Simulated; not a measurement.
# Si4Ta4Ir4, PBE: a self-consistent calculation at fixed positions

Program: an electronic-structure code (development build), plane waves with its own PAW datasets. The cell is strained, with displaced atoms. It was generated, and needn't be a real material.

## Input

Lengths are in Å, energies in eV and positions fractional. Keys for the starting density, mixing and convergence are left out.

```yaml
crystal:
  lattice:
    - [5.977042, 0.01467, -0.051007]
    - [0.008706, 3.776486, -0.041002]
    - [-0.058094, -0.07869, 7.456431]
  atoms:
    - { symbol: Si, position: [0.731937, 0.252719, 0.388187] }
    - { symbol: Si, position: [0.766494, 0.745323, 0.870752] }
    - { symbol: Si, position: [0.235142, 0.256933, 0.117374] }
    - { symbol: Si, position: [0.258453, 0.756139, 0.622233] }
    - { symbol: Ta, position: [0.974872, 0.267315, 0.670973] }
    - { symbol: Ta, position: [0.5339, 0.759359, 0.173684] }
    - { symbol: Ta, position: [0.496668, 0.246532, 0.821868] }
    - { symbol: Ta, position: [0.021494, 0.756373, 0.334556] }
    - { symbol: Ir, position: [0.352244, 0.268599, 0.443178] }
    - { symbol: Ir, position: [0.129005, 0.751376, 0.941109] }
    - { symbol: Ir, position: [0.862916, 0.246849, 0.068644] }
    - { symbol: Ir, position: [0.663856, 0.744836, 0.569413] }
kpoints:
  mp_grid: { grid: [3, 5, 3], shift: [0.5, 0.0, 0.5] }
magnetization:
  spin_polarized: false
scf:
  occupations: { method: fermi_dirac }
  lower_state_search: "off"
hamiltonian:
  pseudopotentials: { kind: paw }
  xc: pbe
basis:
  ecutwfc: 420
```

## Result

- Free energy: -90020.8656 eV per cell, -7501.7388 eV per atom (its zero depends on the PAW datasets)
- Energy extrapolated to zero smearing: -90020.8101 eV per cell
- Valence electrons: 136
- k-points at the start of the run: 23
- Spin: not polarised

Electrons near each atom are the smooth valence density's integral over a sphere (radii in Å: Si 1.40, Ta 1.40, Ir 1.40). The spheres may overlap, only waves up to 11 Å⁻¹ are summed, and the values aren't ionic charges.

| Atom | Electrons |
|---|---|
| Si 1 | 4.57 |
| Si 2 | 4.75 |
| Si 3 | 4.46 |
| Si 4 | 4.39 |
| Ta 5 | 11.47 |
| Ta 6 | 11.27 |
| Ta 7 | 11.35 |
| Ta 8 | 11.37 |
| Ir 9 | 16.51 |
| Ir 10 | 16.57 |
| Ir 11 | 16.56 |
| Ir 12 | 16.64 |

Long-wave Fourier components of the smooth valence density, as the integral over the cell of the density times exp(-iG·r), in electrons:

| h k l | d, Å | Re | Im |
|---|---|---|---|
| 0 0 1 | 7.454 | -1.19 | 0.94 |
| 1 0 0 | 5.976 | 3.48 | 3.62 |
| 1 0 -1 | 4.700 | 14.8 | 0.88 |
| 1 0 1 | 4.626 | 11.8 | -0.09 |
| 0 1 0 | 3.776 | -1.46 | 0.10 |
| 0 0 2 | 3.727 | 15.5 | -2.32 |
| 0 1 -1 | 3.398 | -2.78 | 1.42 |
| 0 1 1 | 3.340 | 7.19 | -0.43 |
| 1 1 0 | 3.199 | -1.30 | 2.25 |
| 1 0 -2 | 3.186 | -18.9 | -1.96 |
| 1 -1 0 | 3.186 | 1.43 | -0.92 |
| 1 0 2 | 3.140 | 24.1 | -1.96 |
| 2 0 0 | 2.988 | 11.1 | -1.60 |
| 1 1 -1 | 2.968 | 23.6 | -0.13 |

This state isn't known to be the ground state.
